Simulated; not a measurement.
# FeS, PBE +U: a self-consistent calculation at fixed positions

Program: an electronic-structure code (development build), plane waves with its own PAW datasets. The cell is a known structure type with other elements put in, at an estimated volume. It was generated, and needn't be a real material.

## Input

Lengths are in Å, energies in eV and positions fractional. Keys for the starting density, mixing and convergence are left out.

```yaml
crystal:
  lattice:
    - [0.0, 2.72504921, 2.72504921]
    - [2.72504921, 0.0, 2.72504921]
    - [2.72504921, 2.72504921, 0.0]
  atoms:
    - { symbol: Fe, position: [0.0, 0.0, 0.0], spin: 4.0 }
    - { symbol: S, position: [0.25, 0.25, 0.25] }
kpoints:
  mp_grid: { grid: [6, 6, 6], shift: [0.0, 0.0, 0.0] }
magnetization:
  spin_polarized: true
scf:
  occupations: { method: fermi_dirac }
hamiltonian:
  pseudopotentials: { kind: paw }
  xc: pbe
  hubbard:
    projectors: all-electron-ortho-atomic
    sites: [{ species: Fe, l: d, u_eff: 3.72 }]
basis:
  ecutwfc: 420
```

## Result

- Free energy: -5381.6636 eV per cell, -2690.8318 eV per atom (its zero depends on the PAW datasets)
- Energy extrapolated to zero smearing: -5381.6627 eV per cell
- Valence electrons: 22
- k-points at the start of the run: 112 (the crystal's symmetry wasn't imposed)
- Spin: collinear
- Total spin moment of the cell: about 4.0 μB

Electrons near each atom are the smooth valence density's integral over a sphere (radii in Å: Fe 1.40, S 1.32). The spheres may overlap, only waves up to 11 Å⁻¹ are summed, and the values aren't ionic charges. The spin moments are the program's own, from other spheres that don't overlap.

| Atom | Electrons | Spin moment, μB |
|---|---|---|
| Fe 1 | 15.32 | 3.46 |
| S 2 | 5.55 | 0.11 |

Eigenvalues of the Hubbard occupation matrices (spin up; spin down):

- Fe 1 3d: 0.99 0.99 0.99 0.99 1.00; 0.03 0.09 0.12 0.12 0.97

Long-wave Fourier components of the smooth valence density, as the integral over the cell of the density times exp(-iG·r), in electrons:

| h k l | d, Å | Re | Im |
|---|---|---|---|
| 0 0 1 | 3.147 | 11.6 | -2.92 |
| 0 1 0 | 3.147 | 11.6 | -2.92 |
| 1 0 0 | 3.147 | 11.6 | -2.92 |
| 1 1 1 | 3.147 | 11.6 | 2.92 |
| 0 1 1 | 2.725 | 8.61 | 0.00 |
| 1 0 1 | 2.725 | 8.44 | 0.00 |
| 1 1 0 | 2.725 | 8.44 | 0.00 |
| 0 1 -1 | 1.927 | 8.64 | 0.00 |
| 1 0 -1 | 1.927 | 8.84 | 0.00 |
| 1 1 2 | 1.927 | 8.84 | 0.00 |
| 1 2 1 | 1.927 | 8.84 | 0.00 |
| 1 -1 0 | 1.927 | 8.84 | 0.00 |
| 2 1 1 | 1.927 | 8.64 | 0.00 |
| 0 1 2 | 1.643 | 6.90 | 0.12 |

This state isn't known to be the ground state.
